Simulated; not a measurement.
# NOC3SeH2Cl, r2SCAN: a self-consistent calculation at fixed positions

Program: an electronic-structure code (development build), plane waves with its own PAW datasets. The system is an isolated atom, molecule or cluster in a periodic box.

## Input

Lengths are in Å, energies in eV and positions fractional. Keys for the starting density, mixing and convergence are left out.

```yaml
crystal:
  lattice:
    - [10.900804, 0.0, 0.0]
    - [0.0, 13.20878, 0.0]
    - [0.0, 0.0, 11.366798]
  atoms:
    - { symbol: "N", position: [0.462407058, 0.510941132, 0.625639938] }
    - { symbol: O, position: [0.453165058, 0.605666033, 0.583101322] }
    - { symbol: C, position: [0.529682652, 0.614359844, 0.481799082] }
    - { symbol: Se, position: [0.472623143, 0.526038182, 0.35238721] }
    - { symbol: C, position: [0.377374365, 0.431838772, 0.450987559], spin: 2.0 }
    - { symbol: C, position: [0.428842505, 0.429867096, 0.571489847] }
    - { symbol: H, position: [0.536617606, 0.687997588, 0.455819082] }
    - { symbol: H, position: [0.622625635, 0.589922454, 0.507574938] }
    - { symbol: Cl, position: [0.455975068, 0.312002412, 0.64761279] }
kpoints:
  mp_grid: { grid: [1, 1, 1], shift: [0.0, 0.0, 0.0] }
magnetization:
  spin_polarized: true
scf:
  occupations: { method: fermi_dirac }
hamiltonian:
  pseudopotentials: { kind: paw }
  xc: r2scan
basis:
  ecutwfc: 500
```

## Result

- Free energy: -8294.3572 eV per cell, -921.5952 eV per atom (its zero depends on the PAW datasets)
- Energy extrapolated to zero smearing: -8294.3566 eV per cell
- Valence electrons: 48
- k-points at the start of the run: 1
- Spin: collinear
- Total spin moment of the cell: about 0.0 μB

Electrons near each atom are the smooth valence density's integral over a sphere (radii in Å: N 1.02, O 0.95, C 1.06, Se 1.40, H 0.66, Cl 1.28). The spheres may overlap, only waves up to 11 Å⁻¹ are summed, and the values aren't ionic charges. The spin moments are the program's own, from other spheres that don't overlap.

| Atom | Electrons | Spin moment, μB |
|---|---|---|
| N 1 | 5.57 | 0.02 |
| O 2 | 6.00 | -0.02 |
| C 3 | 4.64 | 0.00 |
| Se 4 | 15.18 | 0.04 |
| C 5 | 3.71 | -0.04 |
| C 6 | 4.68 | -0.01 |
| H 7 | 0.97 | 0.00 |
| H 8 | 0.87 | 0.00 |
| Cl 9 | 6.27 | 0.00 |

Long-wave Fourier components of the smooth valence density, as its integral over the cell times exp(-iG·r), in electrons:

| h k l | d, Å | Re | Im |
|---|---|---|---|
| 0 1 0 | 13.209 | -38.6 | 0.83 |
| 0 0 1 | 11.367 | -34.5 | -0.74 |
| 1 0 0 | 10.901 | -43.3 | -10.2 |
| 0 1 1 | 8.616 | 33.1 | 2.27 |
| 0 1 -1 | 8.616 | 22.4 | -6.19 |
| 1 1 0 | 8.408 | 32.1 | 6.90 |
| 1 -1 0 | 8.408 | 37.8 | 9.80 |
| 1 0 1 | 7.868 | 31.7 | 8.05 |
| 1 0 -1 | 7.868 | 30.0 | 6.39 |
| 1 1 1 | 6.759 | -27.4 | -8.59 |
| 1 1 -1 | 6.759 | -17.7 | 1.18 |
| 1 -1 1 | 6.759 | -21.9 | -11.6 |
| 1 -1 -1 | 6.759 | -32.2 | -5.26 |
| 0 2 0 | 6.604 | 20.1 | -5.97 |

This state isn't known to be the ground state.
